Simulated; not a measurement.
# Ni2Si2Er, r2SCAN: a self-consistent calculation at fixed positions

Program: an electronic-structure code (development build), plane waves with its own PAW datasets. The cell is a known structure type with other elements put in, at an estimated volume. It was generated, and needn't be a real material.

## Input

Lengths are in Å, energies in eV and positions fractional. Keys for the starting density, mixing and convergence are left out.

```yaml
crystal:
  lattice:
    - [0.0, 3.90847237, 0.0]
    - [3.90847237, 0.0, 0.0]
    - [1.95423619, 1.95423619, -4.75128041]
  atoms:
    - { symbol: Ni, position: [0.75, 0.25, 0.5], spin: 2.0 }
    - { symbol: Ni, position: [0.25, 0.75, 0.5], spin: 2.0 }
    - { symbol: Si, position: [0.375, 0.375, 0.25] }
    - { symbol: Si, position: [0.625, 0.625, 0.75] }
    - { symbol: Er, position: [0.0, 0.0, 0.0], spin: 3.0 }
kpoints:
  mp_grid: { grid: [5, 5, 4], shift: [0.5, 0.5, 0.5] }
magnetization:
  spin_polarized: true
scf:
  occupations: { method: fermi_dirac, width: 0.0864 }
hamiltonian:
  pseudopotentials: { kind: paw }
  xc: r2scan
basis:
  ecutwfc: 500
```

## Result

- Free energy: -25072.6616 eV per cell, -5014.5323 eV per atom (its zero depends on the PAW datasets)
- Energy extrapolated to zero smearing: -25072.6200 eV per cell
- Valence electrons: 66
- k-points at the start of the run: 50 (the crystal's symmetry wasn't imposed)
- Spin: collinear
- Total spin moment of the cell: about 3.3 μB

Electrons near each atom are the smooth valence density's integral over a sphere (radii in Å: Ni 1.38, Si 1.40, Er 1.40). The spheres may overlap, only waves up to 11 Å⁻¹ are summed, and the values aren't ionic charges. The spin moments are the program's own, from other spheres that don't overlap.

| Atom | Electrons | Spin moment, μB |
|---|---|---|
| Ni 1 | 18.13 | 0.13 |
| Ni 2 | 18.13 | 0.13 |
| Si 3 | 3.83 | 0.00 |
| Si 4 | 3.83 | 0.00 |
| Er 5 | 19.88 | 2.97 |

Long-wave Fourier components of the smooth valence density, as its integral over the cell times exp(-iG·r), in electrons:

| h k l | d, Å | Re | Im |
|---|---|---|---|
| 0 0 1 | 4.751 | -13.9 | 0.00 |
| 0 1 1 | 3.615 | 13.6 | 0.00 |
| 1 0 1 | 3.615 | 13.7 | 0.00 |
| 0 1 0 | 3.615 | 13.6 | 0.00 |
| 1 0 0 | 3.615 | 13.7 | 0.00 |
| 1 1 1 | 2.764 | -11.0 | 0.00 |
| 1 -1 0 | 2.764 | -11.0 | 0.00 |
| 0 1 2 | 2.461 | 13.1 | 0.00 |
| 1 0 2 | 2.461 | 13.1 | 0.00 |
| 0 1 -1 | 2.461 | 13.1 | 0.00 |
| 1 0 -1 | 2.461 | 13.1 | 0.00 |
| 1 1 2 | 2.389 | 36.0 | 0.00 |
| 1 -1 1 | 2.389 | 36.0 | 0.00 |
| 1 -1 -1 | 2.389 | 36.0 | 0.00 |

This state isn't known to be the ground state. An open f shell has many self-consistent states, and a run often ends in a higher one.
